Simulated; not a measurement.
# RbSe, LDA: a self-consistent calculation at fixed positions

Program: an electronic-structure code (development build), plane waves with its own PAW datasets. The cell is a known structure type with other elements put in, then strained and with its atoms displaced. It was generated, and needn't be a real material.

## Input

Lengths are in Å, energies in eV and positions fractional. Keys for the starting density, mixing and convergence are left out.

```yaml
crystal:
  lattice:
    - [0.086972, 3.344974, 3.35253]
    - [3.391145, 0.027633, 3.411869]
    - [3.365342, 3.37851, 0.053436]
  atoms:
    - { symbol: Rb, position: [0.057172, 0.955784, 0.964676] }
    - { symbol: Se, position: [0.516119, 0.512917, 0.462283] }
kpoints:
  mp_grid: { grid: [5, 5, 5], shift: [0.0, 0.5, 0.5] }
magnetization:
  spin_polarized: false
scf:
  occupations: { method: fermi_dirac }
  lower_state_search: "off"
hamiltonian:
  pseudopotentials: { kind: paw }
  xc: lda
basis:
  ecutwfc: 420
```

## Result

- Free energy: -8554.7618 eV per cell, -4277.3809 eV per atom (its zero depends on the PAW datasets)
- Energy extrapolated to zero smearing: -8554.6757 eV per cell
- Valence electrons: 25
- k-points at the start of the run: 63
- Spin: not polarised

Electrons near each atom are the smooth valence density's integral over a sphere (radii in Å: Rb 1.40, Se 1.40). The spheres may overlap, only waves up to 11 Å⁻¹ are summed, and the values aren't ionic charges.

| Atom | Electrons |
|---|---|
| Rb 1 | 7.47 |
| Se 2 | 14.79 |

Long-wave Fourier components of the smooth valence density, as the integral over the cell of the density times exp(-iG·r), in electrons:

| h k l | d, Å | Re | Im |
|---|---|---|---|
| 1 1 1 | 3.928 | -7.14 | 0.08 |
| 0 1 0 | 3.885 | -7.26 | 2.51 |
| 0 0 1 | 3.845 | -6.87 | -1.74 |
| 1 0 0 | 3.794 | -7.34 | -0.63 |
| 1 1 0 | 3.354 | 16.2 | -2.50 |
| 1 0 1 | 3.348 | 16.2 | 0.93 |
| 0 1 1 | 3.333 | 15.6 | 4.05 |
| 1 2 1 | 2.405 | 11.8 | 0.93 |
| 1 1 2 | 2.384 | 11.4 | 3.63 |
| 0 1 -1 | 2.372 | 11.5 | -2.69 |
| 2 1 1 | 2.367 | 11.8 | -1.03 |
| 1 -1 0 | 2.341 | 11.2 | -1.81 |
| 1 0 -1 | 2.325 | 10.7 | -4.46 |
| 2 2 1 | 2.042 | -5.87 | 1.13 |

This state isn't known to be the ground state.
